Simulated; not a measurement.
# CsNaBr3, a composed functional: a self-consistent calculation at fixed positions

Program: an electronic-structure code (development build), plane waves with its own PAW datasets. The cell is a known structure type with other elements put in, at an estimated volume. It was generated, and needn't be a real material.

## Input

Lengths are in Å, energies in eV and positions fractional. Keys for the starting density, mixing and convergence are left out.

```yaml
crystal:
  lattice:
    - [5.748484, 0.0, 0.0]
    - [0.0, 5.748484, 0.0]
    - [0.0, 0.0, 5.748484]
  atoms:
    - { symbol: Cs, position: [0.0, 0.0, 0.0] }
    - { symbol: Na, position: [0.5, 0.5, 0.5] }
    - { symbol: Br, position: [0.0, 0.5, 0.5] }
    - { symbol: Br, position: [0.5, 0.0, 0.5] }
    - { symbol: Br, position: [0.5, 0.5, 0.0] }
kpoints:
  mp_grid: { grid: [2, 2, 2], shift: [0, 0, 0] }
magnetization:
  spin_polarized: false
scf:
  occupations: { method: gaussian, width: 0.0813 }
hamiltonian:
  pseudopotentials: { kind: paw }
  xc:
    exchange: pbe
    correlation: pbe
    exx: { coeff: 0.347, omega: 0.133 }
basis:
  ecutwfc: 420
```

## Result

The hybrid ran on the mesh above. Its free energy and density were then corrected to a 3×3×3 mesh, by adding the change that a PBE run showed between the two meshes.

- Free energy: -15527.2511 eV per cell, -3105.4502 eV per atom (its zero depends on the PAW datasets)
- Valence electrons: 39
- k-points at the start of the run: 4
- Spin: not polarised

Electrons near each atom are the smooth valence density's integral over a sphere (radii in Å: Cs 1.40, Na 1.40, Br 1.40). The spheres may overlap, only waves up to 11 Å⁻¹ are summed, and the values aren't ionic charges.

| Atom | Electrons |
|---|---|
| Cs 1 | 6.68 |
| Na 2 | 8.28 |
| Br 3 | 5.99 |
| Br 4 | 5.99 |
| Br 5 | 5.99 |

Long-wave Fourier components of the smooth valence density, as its integral over the cell times exp(-iG·r), in electrons:

| h k l | d, Å | Re | Im |
|---|---|---|---|
| 0 0 1 | 5.748 | -7.27 | 0.00 |
| 0 1 0 | 5.748 | -7.27 | 0.00 |
| 1 0 0 | 5.748 | -7.27 | 0.00 |
| 0 1 1 | 4.065 | 7.72 | 0.00 |
| 0 1 -1 | 4.065 | 7.72 | 0.00 |
| 1 0 1 | 4.065 | 7.72 | 0.00 |
| 1 0 -1 | 4.065 | 7.72 | 0.00 |
| 1 1 0 | 4.065 | 7.72 | 0.00 |
| 1 -1 0 | 4.065 | 7.72 | 0.00 |
| 1 1 1 | 3.319 | 6.87 | 0.00 |
| 1 1 -1 | 3.319 | 6.87 | 0.00 |
| 1 -1 1 | 3.319 | 6.87 | 0.00 |
| 1 -1 -1 | 3.319 | 6.87 | 0.00 |
| 0 0 2 | 2.874 | 17.1 | 0.00 |

This state isn't known to be the ground state.
